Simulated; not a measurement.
# ErMg, PBE: a self-consistent calculation at fixed positions

Program: an electronic-structure code (development build), plane waves with its own PAW datasets. The cell is a known structure type with other elements put in, then strained and with its atoms displaced. It was generated, and needn't be a real material.

## Input

Lengths are in Å, energies in eV and positions fractional. Keys for the starting density, mixing and convergence are left out.

```yaml
crystal:
  lattice:
    - [3.611433, -0.006847, -0.021717]
    - [-0.006847, 3.663932, -0.039967]
    - [-0.021717, -0.039967, 3.651335]
  atoms:
    - { symbol: Er, position: [0.010399, 0.982431, 0.008074] }
    - { symbol: Mg, position: [0.513217, 0.47289, 0.459713] }
kpoints:
  mp_grid: { grid: [5, 5, 5], shift: [0.0, 0.5, 0.5] }
magnetization:
  spin_polarized: false
scf:
  occupations: { method: methfessel_paxton, width: 0.048 }
  lower_state_search: "off"
hamiltonian:
  pseudopotentials: { kind: paw }
  xc: pbe
basis:
  ecutwfc: 420
```

## Result

- Free energy: -14009.5327 eV per cell, -7004.7663 eV per atom (its zero depends on the PAW datasets)
- Energy extrapolated to zero smearing: -14009.5321 eV per cell
- Valence electrons: 32
- k-points at the start of the run: 63
- Spin: not polarised

Electrons near each atom are the smooth valence density's integral over a sphere (radii in Å: Er 1.40, Mg 1.40). The spheres may overlap, only waves up to 11 Å⁻¹ are summed, and the values aren't ionic charges.

| Atom | Electrons |
|---|---|
| Er 1 | 20.07 |
| Mg 2 | 9.07 |

Long-wave Fourier components of the smooth valence density, as the integral over the cell of the density times exp(-iG·r), in electrons:

| h k l | d, Å | Re | Im |
|---|---|---|---|
| 0 1 0 | 3.663 | 8.54 | 0.48 |
| 0 0 1 | 3.651 | 8.74 | -2.78 |
| 1 0 0 | 3.611 | 8.45 | -0.42 |
| 0 1 -1 | 2.615 | 19.7 | 1.57 |
| 1 0 -1 | 2.583 | 19.3 | -2.36 |
| 1 -1 0 | 2.577 | 19.2 | -3.94 |
| 1 1 0 | 2.567 | 19.6 | 1.16 |
| 0 1 1 | 2.558 | 19.0 | 3.47 |
| 1 0 1 | 2.552 | 19.4 | -0.40 |
| 1 1 -1 | 2.124 | 5.17 | 2.03 |
| 1 -1 1 | 2.112 | 4.82 | -2.47 |
| 1 -1 -1 | 2.099 | 5.69 | 1.49 |
| 1 1 1 | 2.076 | 5.29 | -2.01 |
| 0 2 0 | 1.832 | 14.2 | 3.84 |

This state isn't known to be the ground state. Spin polarisation was switched off, and a magnetic state may lie much lower.
